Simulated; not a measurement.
# Ta2Te6Fe2Br, r2SCAN +U: a self-consistent calculation at fixed positions

Program: an electronic-structure code (development build), plane waves with its own PAW datasets. The cell is a crystal's, with a point defect. It was generated, and needn't be a real material.

## Input

Lengths are in Å, energies in eV and positions fractional. Keys for the starting density, mixing and convergence are left out.

```yaml
crystal:
  lattice:
    - [7.58406, -0.079387, -0.042024]
    - [-0.038852, 3.683996, 0.012045]
    - [-3.402509, 0.066336, 9.756007]
  atoms:
    - { symbol: Ta, position: [0.370977, 0.335689, 0.284229] }
    - { symbol: Ta, position: [0.661186, 0.819683, 0.686104] }
    - { symbol: Te, position: [0.946131, 0.400567, 0.21438] }
    - { symbol: Te, position: [0.075462, 0.80505, 0.841663] }
    - { symbol: Te, position: [0.429085, 0.885279, 0.150742] }
    - { symbol: Te, position: [0.531962, 0.301202, 0.883374] }
    - { symbol: Te, position: [0.726657, 0.326834, 0.531299] }
    - { symbol: Te, position: [0.258294, 0.767273, 0.504976] }
    - { symbol: Fe, position: [0.075905, 0.91203, 0.047638] }
    - { symbol: Fe, position: [0.892324, 0.264625, 0.905218] }
    - { symbol: Br, position: [0.829479, 0.948952, 0.379157] }
kpoints:
  mp_grid: { grid: [3, 5, 2], shift: [0.0, 0.0, 0.0] }
magnetization:
  spin_polarized: false
scf:
  occupations: { method: gaussian, width: 0.0244 }
  lower_state_search: "off"
hamiltonian:
  pseudopotentials: { kind: paw }
  xc: r2scan
  hubbard:
    projectors: all-electron-ortho-atomic
    sites: [{ species: Fe, l: d, u_eff: 3.17 }]
basis:
  ecutwfc: 500
```

## Result

- Free energy: -73608.7159 eV per cell, -6691.7014 eV per atom (its zero depends on the PAW datasets)
- Energy extrapolated to zero smearing: -73608.7148 eV per cell
- Valence electrons: 161
- k-points at the start of the run: 16
- Spin: not polarised

Electrons near each atom are the smooth valence density's integral over a sphere (radii in Å: Ta 1.40, Te 1.40, Fe 1.40, Br 1.40). The spheres may overlap, only waves up to 11 Å⁻¹ are summed, and the values aren't ionic charges.

| Atom | Electrons |
|---|---|
| Ta 1 | 11.30 |
| Ta 2 | 11.07 |
| Te 3 | 14.03 |
| Te 4 | 14.42 |
| Te 5 | 14.60 |
| Te 6 | 14.04 |
| Te 7 | 14.47 |
| Te 8 | 14.02 |
| Fe 9 | 16.25 |
| Fe 10 | 15.95 |
| Br 11 | 6.36 |

Eigenvalues of the Hubbard occupation matrices (for one spin):

- Fe 9 3d: 0.40 0.60 0.82 0.83 0.91
- Fe 10 3d: 0.33 0.52 0.82 0.90 0.92

Long-wave Fourier components of the smooth valence density, as its integral over the cell times exp(-iG·r), in electrons:

| h k l | d, Å | Re | Im |
|---|---|---|---|
| 0 0 1 | 9.737 | 17.3 | -1.73 |
| 1 0 0 | 7.146 | 10.5 | 3.82 |
| 1 0 -1 | 6.981 | 38.6 | -8.95 |
| 1 0 1 | 5.016 | 0.31 | -6.04 |
| 0 0 2 | 4.868 | 6.50 | 8.05 |
| 1 0 -2 | 4.848 | 12.4 | -12.4 |
| 2 0 -1 | 3.789 | 19.3 | 5.79 |
| 0 1 0 | 3.683 | 8.35 | -2.42 |
| 2 0 0 | 3.573 | 14.4 | 5.98 |
| 1 0 2 | 3.514 | 3.88 | 7.46 |
| 2 0 -2 | 3.491 | -14.8 | -22.1 |
| 0 1 1 | 3.452 | 8.52 | -4.40 |
| 0 1 -1 | 3.438 | 15.5 | -9.15 |
| 1 0 -3 | 3.416 | 13.4 | 7.41 |

This state isn't known to be the ground state.
